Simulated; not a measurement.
# GeTl3, r2SCAN: a self-consistent calculation at fixed positions

Program: an electronic-structure code (development build), plane waves with its own PAW datasets. The cell is a known structure type with other elements put in, at an estimated volume. It was generated, and needn't be a real material.

## Input

Lengths are in Å, energies in eV and positions fractional. Keys for the starting density, mixing and convergence are left out.

```yaml
crystal:
  lattice:
    - [4.566243, 0.0, 0.0]
    - [0.0, 4.566243, 0.0]
    - [0.0, 0.0, 4.566243]
  atoms:
    - { symbol: Ge, position: [0.0, 0.0, 0.0] }
    - { symbol: Tl, position: [0.0, 0.5, 0.5] }
    - { symbol: Tl, position: [0.5, 0.0, 0.5] }
    - { symbol: Tl, position: [0.5, 0.5, 0.0] }
kpoints:
  mp_grid: { grid: [4, 4, 4], shift: [0.0, 0.0, 0.0] }
magnetization:
  spin_polarized: false
scf:
  occupations: { method: gaussian, width: 0.1324 }
  lower_state_search: "off"
hamiltonian:
  pseudopotentials: { kind: paw }
  xc: r2scan
basis:
  ecutwfc: 500
```

## Result

- Free energy: -38677.2930 eV per cell, -9669.3233 eV per atom (its zero depends on the PAW datasets)
- Energy extrapolated to zero smearing: -38677.2795 eV per cell
- Valence electrons: 53
- k-points at the start of the run: 10
- Spin: not polarised

Electrons near each atom are the smooth valence density's integral over a sphere (radii in Å: Ge 1.40, Tl 1.40). The spheres may overlap, only waves up to 11 Å⁻¹ are summed, and the values aren't ionic charges.

| Atom | Electrons |
|---|---|
| Ge 1 | 12.64 |
| Tl 2 | 11.34 |
| Tl 3 | 11.34 |
| Tl 4 | 11.34 |

Long-wave Fourier components of the smooth valence density, as its integral over the cell times exp(-iG·r), in electrons:

| h k l | d, Å | Re | Im |
|---|---|---|---|
| 0 0 1 | 4.566 | 2.06 | 0.00 |
| 0 1 0 | 4.566 | 2.06 | 0.00 |
| 1 0 0 | 4.566 | 2.06 | 0.00 |
| 0 1 1 | 3.229 | 2.57 | 0.00 |
| 0 1 -1 | 3.229 | 2.57 | 0.00 |
| 1 0 1 | 3.229 | 2.57 | 0.00 |
| 1 0 -1 | 3.229 | 2.57 | 0.00 |
| 1 1 0 | 3.229 | 2.57 | 0.00 |
| 1 -1 0 | 3.229 | 2.57 | 0.00 |
| 1 1 1 | 2.636 | 26.7 | 0.00 |
| 1 1 -1 | 2.636 | 26.7 | 0.00 |
| 1 -1 1 | 2.636 | 26.7 | 0.00 |
| 1 -1 -1 | 2.636 | 26.7 | 0.00 |
| 0 0 2 | 2.283 | 22.5 | 0.00 |

This state isn't known to be the ground state.
